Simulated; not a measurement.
# K4Ag2P2, PBE: a self-consistent calculation at fixed positions

Program: an electronic-structure code (development build), plane waves with its own PAW datasets. The cell is a known structure type with other elements put in, then strained and with its atoms displaced. It was generated, and needn't be a real material.

## Input

Lengths are in Å, energies in eV and positions fractional. Keys for the starting density, mixing and convergence are left out.

```yaml
crystal:
  lattice:
    - [5.030935, 3.927069, -0.16165]
    - [4.98945, -3.874584, -0.071929]
    - [0.140334, 0.068197, -5.887151]
  atoms:
    - { symbol: K, position: [0.698759, 0.941788, 0.753] }
    - { symbol: K, position: [0.308662, 0.032604, 0.268431] }
    - { symbol: K, position: [0.948656, 0.687317, 0.229541] }
    - { symbol: K, position: [0.012625, 0.315076, 0.76419] }
    - { symbol: Ag, position: [0.528953, 0.481103, 0.020533] }
    - { symbol: Ag, position: [0.477193, 0.521249, 0.478571] }
    - { symbol: P, position: [0.247294, 0.757354, 0.733228] }
    - { symbol: P, position: [0.759819, 0.216139, 0.257515] }
kpoints:
  mp_grid: { grid: [3, 3, 3], shift: [0.5, 0.5, 0.0] }
magnetization:
  spin_polarized: false
scf:
  occupations: { method: fermi_dirac }
  lower_state_search: "off"
hamiltonian:
  pseudopotentials: { kind: paw }
  xc: pbe
basis:
  ecutwfc: 420
```

## Result

- Free energy: -22846.0257 eV per cell, -2855.7532 eV per atom (its zero depends on the PAW datasets)
- Energy extrapolated to zero smearing: -22846.0254 eV per cell
- Valence electrons: 84
- k-points at the start of the run: 14
- Spin: not polarised

Electrons near each atom are the smooth valence density's integral over a sphere (radii in Å: K 1.40, Ag 1.40, P 1.39). The spheres may overlap, only waves up to 11 Å⁻¹ are summed, and the values aren't ionic charges.

| Atom | Electrons |
|---|---|
| K 1 | 7.85 |
| K 2 | 7.85 |
| K 3 | 7.85 |
| K 4 | 7.85 |
| Ag 5 | 18.09 |
| Ag 6 | 18.17 |
| P 7 | 4.41 |
| P 8 | 4.41 |

Long-wave Fourier components of the smooth valence density, as the integral over the cell of the density times exp(-iG·r), in electrons:

| h k l | d, Å | Re | Im |
|---|---|---|---|
| 1 0 0 | 6.182 | -23.9 | 2.54 |
| 0 1 0 | 6.124 | -24.3 | 1.54 |
| 0 0 1 | 5.881 | 0.28 | -4.39 |
| 1 1 0 | 5.006 | 23.8 | -1.81 |
| 1 0 1 | 4.365 | -1.33 | 10.7 |
| 0 1 1 | 4.265 | 0.62 | -0.47 |
| 0 1 -1 | 4.219 | -3.16 | -6.67 |
| 1 0 -1 | 4.164 | 4.77 | 1.68 |
| 1 1 1 | 3.903 | -0.36 | -3.59 |
| 1 -1 0 | 3.900 | 19.3 | 0.07 |
| 1 1 -1 | 3.727 | -1.32 | 2.96 |
| 1 -1 1 | 3.285 | -20.3 | -10.8 |
| 1 -1 -1 | 3.217 | 20.3 | -3.38 |
| 2 0 0 | 3.091 | 21.9 | 1.88 |

This state isn't known to be the ground state.
